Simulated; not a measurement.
# Ca2Sb2Cu2, PBE with spin-orbit coupling: a self-consistent calculation at fixed positions

Program: an electronic-structure code (development build), plane waves with its own PAW datasets. The cell is strained, with displaced atoms. It was generated, and needn't be a real material.

## Input

Lengths are in Å, energies in eV and positions fractional. Keys for the starting density, mixing and convergence are left out.

```yaml
crystal:
  lattice:
    - [4.407637, -0.026263, 0.011283]
    - [-2.226563, 3.824947, -0.000835]
    - [0.02065, 0.010157, 7.935746]
  atoms:
    - { symbol: Ca, position: [0.956585, 0.933816, 0.990973] }
    - { symbol: Ca, position: [0.930097, 0.938563, 0.515039] }
    - { symbol: Sb, position: [0.31297, 0.668615, 0.751029] }
    - { symbol: Sb, position: [0.698242, 0.339376, 0.246156] }
    - { symbol: Cu, position: [0.333336, 0.664529, 0.25825], spin: 1, spin_axis: [0.0026, 0.00128, 1.0] }
    - { symbol: Cu, position: [0.667855, 0.282603, 0.74912], spin: 1, spin_axis: [0.0026, 0.00128, 1.0] }
kpoints:
  mp_grid: { grid: [5, 5, 3], shift: [0.0, 0.5, 0.5] }
magnetization:
  noncollinear: true
  spin_orbit: true
scf:
  occupations: { method: fermi_dirac }
hamiltonian:
  pseudopotentials: { kind: paw_fr }
  xc: pbe
basis:
  ecutwfc: 420
```

## Result

- Free energy: -29862.0086 eV per cell, -4977.0014 eV per atom (its zero depends on the PAW datasets)
- Energy extrapolated to zero smearing: -29862.0003 eV per cell
- Valence electrons: 88
- k-points at the start of the run: 75
- Spin: spinor wavefunctions, with every site's spin moment under 0.01 μB

Electrons near each atom are the smooth valence density's integral over a sphere (radii in Å: Ca 1.40, Sb 1.40, Cu 1.40). The spheres may overlap, only waves up to 11 Å⁻¹ are summed, and the values aren't ionic charges.

| Atom | Electrons |
|---|---|
| Ca 1 | 8.49 |
| Ca 2 | 8.48 |
| Sb 3 | 13.43 |
| Sb 4 | 13.36 |
| Cu 5 | 18.64 |
| Cu 6 | 18.73 |

Long-wave Fourier components of the smooth valence density, as the integral over the cell of the density times exp(-iG·r), in electrons:

| h k l | d, Å | Re | Im |
|---|---|---|---|
| 0 0 1 | 7.936 | -0.60 | 1.34 |
| 0 0 2 | 3.968 | -40.4 | 0.59 |
| 1 -1 0 | 3.835 | -19.9 | 2.95 |
| 0 1 0 | 3.812 | -10.0 | 3.62 |
| 1 0 0 | 3.796 | -10.9 | 4.98 |
| 1 -1 1 | 3.458 | 8.32 | -4.99 |
| 1 -1 -1 | 3.449 | -7.88 | 0.97 |
| 0 1 1 | 3.439 | 11.1 | 5.48 |
| 0 1 -1 | 3.432 | -10.7 | -6.62 |
| 1 0 1 | 3.432 | -7.81 | 0.12 |
| 1 0 -1 | 3.417 | 9.26 | -0.48 |
| 1 -1 2 | 2.762 | 36.2 | -4.31 |
| 1 -1 -2 | 2.753 | 39.4 | -2.70 |
| 0 1 2 | 2.752 | 26.1 | 4.59 |

This state isn't known to be the ground state.
